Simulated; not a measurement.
# Na2F2, r2SCAN: a self-consistent calculation at fixed positions

Program: an electronic-structure code (development build), plane waves with its own PAW datasets. The cell is strained, with displaced atoms. It was generated, and needn't be a real material.

## Input

Lengths are in Å, energies in eV and positions fractional. Keys for the starting density, mixing and convergence are left out.

```yaml
crystal:
  lattice:
    - [-2.401195, -0.00724, 2.395739]
    - [2.400615, -0.009544, 2.395159]
    - [-0.002304, 4.771694, -0.016785]
  atoms:
    - { symbol: Na, position: [0.001913, 0.979372, 0.986814] }
    - { symbol: Na, position: [0.516032, 0.534533, 0.501874] }
    - { symbol: F, position: [0.976977, 0.045974, 0.513114] }
    - { symbol: F, position: [0.508592, 0.519651, 0.001539] }
kpoints:
  mp_grid: { grid: [5, 5, 4], shift: [0.0, 0.0, 0.5] }
magnetization:
  spin_polarized: false
scf:
  occupations: { method: fermi_dirac }
  lower_state_search: "off"
hamiltonian:
  pseudopotentials: { kind: paw }
  xc: r2scan
basis:
  ecutwfc: 500
```

## Result

- Free energy: -4602.5766 eV per cell, -1150.6442 eV per atom (its zero depends on the PAW datasets)
- Energy extrapolated to zero smearing: -4602.5766 eV per cell
- Valence electrons: 32
- k-points at the start of the run: 50
- Spin: not polarised

Electrons near each atom are the smooth valence density's integral over a sphere (radii in Å: Na 1.40, F 0.96). The spheres may overlap, only waves up to 11 Å⁻¹ are summed, and the values aren't ionic charges.

| Atom | Electrons |
|---|---|
| Na 1 | 8.35 |
| Na 2 | 8.34 |
| F 3 | 6.73 |
| F 4 | 6.73 |

Long-wave Fourier components of the smooth valence density, as its integral over the cell times exp(-iG·r), in electrons:

| h k l | d, Å | Re | Im |
|---|---|---|---|
| 0 0 1 | 4.772 | 0.00 | 1.21 |
| 1 0 0 | 3.392 | -0.02 | 1.81 |
| 0 1 0 | 3.391 | -0.10 | 1.44 |
| 0 1 -1 | 2.772 | 2.26 | 0.69 |
| 1 0 -1 | 2.770 | 2.34 | -2.16 |
| 1 0 1 | 2.759 | 2.23 | -0.26 |
| 0 1 1 | 2.757 | 2.36 | 2.54 |
| 1 -1 0 | 2.401 | 21.1 | 2.20 |
| 1 1 0 | 2.395 | 21.1 | -2.71 |
| 0 0 2 | 2.386 | 21.4 | -0.03 |
| 1 1 -1 | 2.147 | 0.20 | 1.43 |
| 1 -1 1 | 2.146 | 0.28 | -2.14 |
| 1 -1 -1 | 2.144 | 0.45 | -3.75 |
| 1 1 1 | 2.135 | 0.22 | 3.09 |

This state isn't known to be the ground state.
